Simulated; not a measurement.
# BeCo, r2SCAN with spin-orbit coupling: a self-consistent calculation at fixed positions

Program: an electronic-structure code (development build), plane waves with its own PAW datasets. The cell is a known structure type with other elements put in, at an estimated volume. It was generated, and needn't be a real material.

## Input

Lengths are in Å, energies in eV and positions fractional. Keys for the starting density, mixing and convergence are left out.

```yaml
crystal:
  lattice:
    - [2.639831, 0.0, 0.0]
    - [0.0, 2.639831, 0.0]
    - [0.0, 0.0, 2.639831]
  atoms:
    - { symbol: Be, position: [0.0, 0.0, 0.0] }
    - { symbol: Co, position: [0.5, 0.5, 0.5], spin: 3, spin_axis: [-0.57266, 0.71206, 0.40623] }
kpoints:
  mp_grid: { grid: [7, 7, 7], shift: [0.0, 0.0, 0.0] }
magnetization:
  noncollinear: true
  spin_orbit: true
scf:
  occupations: { method: fermi_dirac, width: 0.0466 }
hamiltonian:
  pseudopotentials: { kind: paw_fr }
  xc: r2scan
basis:
  ecutwfc: 500
```

## Result

- Free energy: -5223.8083 eV per cell, -2611.9042 eV per atom (its zero depends on the PAW datasets)
- Energy extrapolated to zero smearing: -5223.8024 eV per cell
- Valence electrons: 19
- k-points at the start of the run: 172
- Spin: spinor wavefunctions
- Total spin moment of the cell: about (-0.4, 0.5, 0.3) μB

Electrons near each atom are the smooth valence density's integral over a sphere (radii in Å: Be 1.31, Co 1.39). The spheres may overlap, only waves up to 11 Å⁻¹ are summed, and the values aren't ionic charges. The spin moments are the program's own, under a smooth weight round each atom that overlaps its neighbours', so an atom can show some of a neighbour's spin and they needn't add up to the total.

| Atom | Electrons | Spin moment (x, y, z), μB |
|---|---|---|
| Be 1 | 2.40 | 0.01, -0.02, -0.01 |
| Co 2 | 17.15 | -0.42, 0.52, 0.30 |

Long-wave Fourier components of the smooth valence density, as its integral over the cell times exp(-iG·r), in electrons:

| h k l | d, Å | Re | Im |
|---|---|---|---|
| 0 0 1 | 2.640 | -11.3 | 0.00 |
| 0 1 0 | 2.640 | -11.3 | 0.00 |
| 1 0 0 | 2.640 | -11.3 | 0.00 |
| 0 1 1 | 1.867 | 8.95 | 0.00 |
| 0 1 -1 | 1.867 | 8.95 | 0.00 |
| 1 0 1 | 1.867 | 8.95 | 0.00 |
| 1 0 -1 | 1.867 | 8.95 | 0.00 |
| 1 1 0 | 1.867 | 8.95 | 0.00 |
| 1 -1 0 | 1.867 | 8.95 | 0.00 |
| 1 1 1 | 1.524 | -7.31 | 0.00 |
| 1 1 -1 | 1.524 | -7.31 | 0.00 |
| 1 -1 1 | 1.524 | -7.31 | 0.00 |
| 1 -1 -1 | 1.524 | -7.31 | 0.00 |
| 0 0 2 | 1.320 | 5.88 | 0.00 |

This state isn't known to be the ground state.
